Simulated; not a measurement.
# GaF4H, a composed functional: a self-consistent calculation at fixed positions

Program: an electronic-structure code (development build), plane waves with its own PAW datasets. The system is an isolated atom, molecule or cluster in a periodic box.

## Input

Lengths are in Å, energies in eV and positions fractional. Keys for the starting density, mixing and convergence are left out.

```yaml
crystal:
  lattice:
    - [11.579233, 0.0, 0.0]
    - [0.0, 11.579233, 0.0]
    - [0.0, 0.0, 11.579233]
  atoms:
    - { symbol: Ga, position: [0.5, 0.5, 0.5] }
    - { symbol: F, position: [0.658828941, 0.5, 0.5] }
    - { symbol: F, position: [0.42058553, 0.637549898, 0.5] }
    - { symbol: F, position: [0.42058553, 0.362450102, 0.5] }
    - { symbol: F, position: [0.5, 0.5, 0.658828941] }
    - { symbol: H, position: [0.5, 0.5, 0.37210453] }
kpoints:
  mp_grid: { grid: [1, 1, 1], shift: [0.0, 0.0, 0.0] }
magnetization:
  spin_polarized: false
scf:
  occupations: { method: fermi_dirac }
  lower_state_search: "off"
hamiltonian:
  pseudopotentials: { kind: paw }
  xc: { exchange: r2scan, correlation: pbe }
basis:
  ecutwfc: 500
```

## Result

- Free energy: -7038.9599 eV per cell, -1173.1600 eV per atom (its zero depends on the PAW datasets)
- Energy extrapolated to zero smearing: -7038.8608 eV per cell
- Valence electrons: 42
- k-points at the start of the run: 1
- Spin: not polarised

Electrons near each atom are the smooth valence density's integral over a sphere (radii in Å: Ga 1.40, F 0.96, H 0.66). The spheres may overlap, only waves up to 11 Å⁻¹ are summed, and the values aren't ionic charges.

| Atom | Electrons |
|---|---|
| Ga 1 | 13.34 |
| F 2 | 6.62 |
| F 3 | 6.62 |
| F 4 | 6.62 |
| F 5 | 6.63 |
| H 6 | 0.55 |

Long-wave Fourier components of the smooth valence density, as its integral over the cell times exp(-iG·r), in electrons:

| h k l | d, Å | Re | Im |
|---|---|---|---|
| 0 0 1 | 11.579 | -37.6 | 5.35 |
| 0 1 0 | 11.579 | -36.1 | 0.00 |
| 1 0 0 | 11.579 | -36.1 | -0.82 |
| 0 1 1 | 8.188 | 31.9 | -5.26 |
| 0 1 -1 | 8.188 | 31.9 | 5.26 |
| 1 0 1 | 8.188 | 31.9 | -4.45 |
| 1 0 -1 | 8.188 | 31.9 | 6.07 |
| 1 1 0 | 8.188 | 31.0 | -1.52 |
| 1 -1 0 | 8.188 | 31.0 | -1.52 |
| 1 1 1 | 6.685 | -27.0 | 6.66 |
| 1 1 -1 | 6.685 | -27.0 | -3.69 |
| 1 -1 1 | 6.685 | -27.0 | 6.66 |
| 1 -1 -1 | 6.685 | -27.0 | -3.69 |
| 0 0 2 | 5.790 | 28.3 | -5.22 |

This state isn't known to be the ground state.
